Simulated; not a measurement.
# As8Sr6, PBE: a self-consistent calculation at fixed positions

Program: an electronic-structure code (development build), plane waves with its own PAW datasets. The cell is disordered. It was generated, and needn't be a real material.

## Input

Lengths are in Å, energies in eV and positions fractional. Keys for the starting density, mixing and convergence are left out.

```yaml
crystal:
  lattice:
    - [7.980593, 1.303592, 0.695332]
    - [0.409148, 7.774804, 0.994688]
    - [-2.190061, 0.890649, 6.663712]
  atoms:
    - { symbol: As, position: [0.425987, 0.607931, 0.482009] }
    - { symbol: As, position: [0.828094, 0.490313, 0.258141] }
    - { symbol: As, position: [0.951693, 0.89297, 0.737288] }
    - { symbol: As, position: [0.70688, 0.331511, 0.547588] }
    - { symbol: As, position: [0.266297, 0.923436, 0.970812] }
    - { symbol: As, position: [0.68851, 0.788337, 0.856669] }
    - { symbol: As, position: [0.527937, 0.142142, 0.738159] }
    - { symbol: As, position: [0.251482, 0.860211, 0.61773] }
    - { symbol: Sr, position: [0.147988, 0.578297, 0.121939] }
    - { symbol: Sr, position: [0.410642, 0.084321, 0.314291] }
    - { symbol: Sr, position: [0.149, 0.403541, 0.626563] }
    - { symbol: Sr, position: [0.96556, 0.225752, 0.010103] }
    - { symbol: Sr, position: [0.844656, 0.868436, 0.301413] }
    - { symbol: Sr, position: [0.522292, 0.452038, 0.948979] }
kpoints:
  mp_grid: { grid: [3, 3, 3], shift: [0.5, 0.0, 0.5] }
magnetization:
  spin_polarized: false
scf:
  occupations: { method: fermi_dirac }
  lower_state_search: "off"
hamiltonian:
  pseudopotentials: { kind: paw }
  xc: pbe
basis:
  ecutwfc: 420
```

## Result

- Free energy: -60117.9272 eV per cell, -4294.1377 eV per atom (its zero depends on the PAW datasets)
- Energy extrapolated to zero smearing: -60117.7906 eV per cell
- Valence electrons: 180
- k-points at the start of the run: 14
- Spin: not polarised

Electrons near each atom are the smooth valence density's integral over a sphere (radii in Å: As 1.40, Sr 1.40). The spheres may overlap, only waves up to 11 Å⁻¹ are summed, and the values aren't ionic charges.

| Atom | Electrons |
|---|---|
| As 1 | 13.96 |
| As 2 | 14.06 |
| As 3 | 13.91 |
| As 4 | 13.88 |
| As 5 | 13.91 |
| As 6 | 13.83 |
| As 7 | 13.94 |
| As 8 | 13.89 |
| Sr 9 | 8.14 |
| Sr 10 | 8.06 |
| Sr 11 | 8.07 |
| Sr 12 | 8.08 |
| Sr 13 | 8.04 |
| Sr 14 | 8.10 |

Long-wave Fourier components of the smooth valence density, as the integral over the cell of the density times exp(-iG·r), in electrons:

| h k l | d, Å | Re | Im |
|---|---|---|---|
| 1 0 0 | 7.627 | -9.34 | 2.96 |
| 0 1 0 | 7.335 | 4.29 | 14.5 |
| 0 0 1 | 6.633 | -7.34 | 25.5 |
| 1 1 0 | 6.233 | 15.9 | -6.89 |
| 1 0 -1 | 5.838 | 7.25 | 10.8 |
| 0 1 1 | 5.817 | 7.78 | 33.6 |
| 1 -1 0 | 4.672 | -11.5 | -23.3 |
| 1 -1 -1 | 4.652 | 8.98 | -6.52 |
| 1 1 1 | 4.599 | -32.9 | 5.59 |
| 1 1 -1 | 4.488 | -3.30 | -17.6 |
| 1 0 1 | 4.450 | 15.4 | -11.7 |
| 0 1 -1 | 4.341 | 17.1 | -22.1 |
| 2 1 0 | 3.855 | -11.1 | -12.1 |
| 2 0 0 | 3.813 | -12.3 | 10.5 |

This state isn't known to be the ground state.
